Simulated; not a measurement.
# F5Be2Hg, PBE: a self-consistent calculation at fixed positions

Program: an electronic-structure code (development build), plane waves with its own PAW datasets. The cell is a known structure type with other elements put in, then strained and with its atoms displaced. It was generated, and needn't be a real material.

## Input

Lengths are in Å, energies in eV and positions fractional. Keys for the starting density, mixing and convergence are left out.

```yaml
crystal:
  lattice:
    - [3.707192, 2.117949, 0.031294]
    - [3.849074, -2.300009, -0.004605]
    - [0.081459, -0.081844, -6.041157]
  atoms:
    - { symbol: F, position: [0.323092, 0.310197, 0.200524] }
    - { symbol: F, position: [0.580224, 0.924615, 0.458776] }
    - { symbol: Be, position: [0.721878, 0.576084, 0.589214] }
    - { symbol: F, position: [0.641093, 0.679849, 0.812794] }
    - { symbol: F, position: [0.036617, 0.349173, 0.523726] }
    - { symbol: Be, position: [0.355132, 0.262961, 0.424578] }
    - { symbol: F, position: [0.466563, 0.474392, 0.532841] }
    - { symbol: Hg, position: [0.987668, 0.02339, 0.000543] }
kpoints:
  mp_grid: { grid: [5, 5, 3], shift: [0.5, 0.5, 0.0] }
magnetization:
  spin_polarized: false
scf:
  occupations: { method: fermi_dirac }
  lower_state_search: "off"
hamiltonian:
  pseudopotentials: { kind: paw }
  xc: pbe
basis:
  ecutwfc: 420
```

## Result

- Free energy: -18044.2844 eV per cell, -2255.5356 eV per atom (its zero depends on the PAW datasets)
- Energy extrapolated to zero smearing: -18044.2528 eV per cell
- Valence electrons: 59
- k-points at the start of the run: 38
- Spin: not polarised

Electrons near each atom are the smooth valence density's integral over a sphere (radii in Å: F 0.96, Be 1.31, Hg 1.40). The spheres may overlap, only waves up to 11 Å⁻¹ are summed, and the values aren't ionic charges.

| Atom | Electrons |
|---|---|
| F 1 | 6.80 |
| F 2 | 6.94 |
| Be 3 | 9.16 |
| F 4 | 6.77 |
| F 5 | 7.02 |
| Be 6 | 10.46 |
| F 7 | 6.95 |
| Hg 8 | 18.26 |

Long-wave Fourier components of the smooth valence density, as its integral over the cell times exp(-iG·r), in electrons:

| h k l | d, Å | Re | Im |
|---|---|---|---|
| 0 0 1 | 6.040 | 0.24 | 0.48 |
| 0 1 0 | 3.905 | 4.83 | -5.92 |
| 1 1 0 | 3.773 | 2.05 | -3.76 |
| 1 0 0 | 3.720 | 1.94 | 0.81 |
| 0 1 1 | 3.316 | 7.34 | -1.84 |
| 0 1 -1 | 3.245 | 24.7 | 5.21 |
| 1 1 1 | 3.213 | 25.6 | 3.40 |
| 1 1 -1 | 3.187 | 6.62 | -3.31 |
| 1 0 -1 | 3.187 | 24.4 | 0.76 |
| 1 0 1 | 3.148 | 7.75 | 0.98 |
| 0 0 2 | 3.020 | 19.9 | -0.52 |
| 0 1 2 | 2.417 | 1.63 | 0.99 |
| 1 1 2 | 2.368 | 14.6 | -4.67 |
| 0 1 -2 | 2.362 | 17.0 | -8.02 |

This state isn't known to be the ground state.
